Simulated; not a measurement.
# SGa, a composed functional: a self-consistent calculation at fixed positions

Program: an electronic-structure code (development build), plane waves with its own PAW datasets. The system is an isolated atom, molecule or cluster in a periodic box.

## Input

Lengths are in Å, energies in eV and positions fractional. Keys for the starting density, mixing and convergence are left out.

```yaml
crystal:
  lattice:
    - [11.450985, 0.0, 0.0]
    - [0.0, 12.23158, 0.0]
    - [0.0, 0.0, 9.528154]
  atoms:
    - { symbol: S, position: [0.20056, 0.42928, 0.912291] }
    - { symbol: Ga, position: [0.265402, 0.623906, 0.879576] }
kpoints:
  mp_grid: { grid: [1, 1, 1], shift: [0.0, 0.0, 0.0] }
magnetization:
  spin_polarized: false
scf:
  occupations: { method: methfessel_paxton, width: 0.0599 }
  lower_state_search: "off"
hamiltonian:
  pseudopotentials: { kind: paw }
  xc: { exchange: { rpw86: 0.87, rpbe: 0.13 }, correlation: pbe }
basis:
  ecutwfc: 420
```

## Result

- Free energy: -4723.0082 eV per cell, -2361.5041 eV per atom (its zero depends on the PAW datasets)
- Energy extrapolated to zero smearing: -4723.0019 eV per cell
- Valence electrons: 19
- k-points at the start of the run: 1
- Spin: not polarised

Electrons near each atom are the smooth valence density's integral over a sphere (radii in Å: S 1.32, Ga 1.40). The spheres may overlap, only waves up to 11 Å⁻¹ are summed, and the values aren't ionic charges.

| Atom | Electrons |
|---|---|
| S 1 | 4.95 |
| Ga 2 | 11.54 |

Long-wave Fourier components of the smooth valence density, as its integral over the cell times exp(-iG·r), in electrons:

| h k l | d, Å | Re | Im |
|---|---|---|---|
| 0 1 0 | 12.232 | -14.1 | 6.12 |
| 1 0 0 | 11.451 | 0.60 | -17.9 |
| 0 0 1 | 9.528 | 13.7 | 11.4 |
| 1 1 0 | 8.359 | 5.38 | 11.7 |
| 1 -1 0 | 8.359 | -6.85 | 14.8 |
| 0 1 1 | 7.517 | -14.8 | -4.26 |
| 0 1 -1 | 7.517 | -5.78 | 12.4 |
| 1 0 1 | 7.324 | 11.3 | -12.9 |
| 1 0 -1 | 7.324 | -10.2 | -13.0 |
| 1 1 1 | 6.284 | -3.51 | 12.8 |
| 1 1 -1 | 6.284 | 10.5 | 4.25 |
| 1 -1 1 | 6.284 | -13.5 | 6.14 |
| 1 -1 -1 | 6.284 | 4.06 | 15.5 |
| 0 2 0 | 6.116 | 3.31 | -7.48 |

This state isn't known to be the ground state.
